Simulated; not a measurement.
# F6HgMn, PBE: a self-consistent calculation at fixed positions

Program: an electronic-structure code (development build), plane waves with its own PAW datasets. The cell is a known structure type with other elements put in, then strained and with its atoms displaced. It was generated, and needn't be a real material.

## Input

Lengths are in Å, energies in eV and positions fractional. Keys for the starting density, mixing and convergence are left out.

```yaml
crystal:
  lattice:
    - [5.16759, 0.017992, 0.045019]
    - [-2.568213, 4.500559, -0.080692]
    - [0.031565, -3.068974, 4.680105]
  atoms:
    - { symbol: F, position: [0.235839, 0.875747, 0.753326] }
    - { symbol: F, position: [0.895771, 0.123868, 0.763641] }
    - { symbol: F, position: [0.65063, 0.446002, 0.716447] }
    - { symbol: F, position: [0.727224, 0.154108, 0.265327] }
    - { symbol: F, position: [0.21578, 0.936622, 0.270042] }
    - { symbol: F, position: [0.335036, 0.478143, 0.258937] }
    - { symbol: Hg, position: [0.98938, 0.978178, 0.983907] }
    - { symbol: Mn, position: [0.495713, 0.969017, 0.478748] }
kpoints:
  mp_grid: { grid: [4, 5, 4], shift: [0.0, 0.5, 0.5] }
magnetization:
  spin_polarized: false
scf:
  occupations: { method: fermi_dirac }
  lower_state_search: "off"
hamiltonian:
  pseudopotentials: { kind: paw }
  xc: pbe
basis:
  ecutwfc: 420
```

## Result

- Free energy: -22555.7994 eV per cell, -2819.4749 eV per atom (its zero depends on the PAW datasets)
- Energy extrapolated to zero smearing: -22555.6109 eV per cell
- Valence electrons: 77
- k-points at the start of the run: 40
- Spin: not polarised

Electrons near each atom are the smooth valence density's integral over a sphere (radii in Å: F 0.96, Hg 1.40, Mn 1.40). The spheres may overlap, only waves up to 11 Å⁻¹ are summed, and the values aren't ionic charges.

| Atom | Electrons |
|---|---|
| F 1 | 6.76 |
| F 2 | 6.75 |
| F 3 | 6.75 |
| F 4 | 6.66 |
| F 5 | 6.74 |
| F 6 | 6.76 |
| Hg 7 | 19.30 |
| Mn 8 | 15.38 |

Long-wave Fourier components of the smooth valence density, as the integral over the cell of the density times exp(-iG·r), in electrons:

| h k l | d, Å | Re | Im |
|---|---|---|---|
| 0 0 1 | 4.640 | 1.23 | -0.05 |
| 0 1 -1 | 4.323 | 6.03 | 0.18 |
| 1 0 0 | 4.282 | 2.54 | -1.91 |
| 1 -1 0 | 4.220 | -0.72 | -2.16 |
| 1 -1 1 | 3.810 | 31.8 | 3.28 |
| 1 0 -1 | 3.773 | 34.4 | -6.55 |
| 0 1 0 | 3.739 | 31.2 | -1.30 |
| 0 1 -2 | 2.791 | 15.9 | -0.94 |
| 1 0 1 | 2.755 | 15.5 | 7.08 |
| 1 -1 -1 | 2.708 | 15.4 | -4.35 |
| 1 1 -1 | 2.606 | 8.44 | -1.98 |
| 1 -2 1 | 2.590 | 2.13 | -0.02 |
| 2 -1 0 | 2.583 | 11.8 | 0.27 |
| 1 -1 2 | 2.394 | 2.29 | 1.06 |

This state isn't known to be the ground state. Spin polarisation was switched off, and a magnetic state may lie much lower.
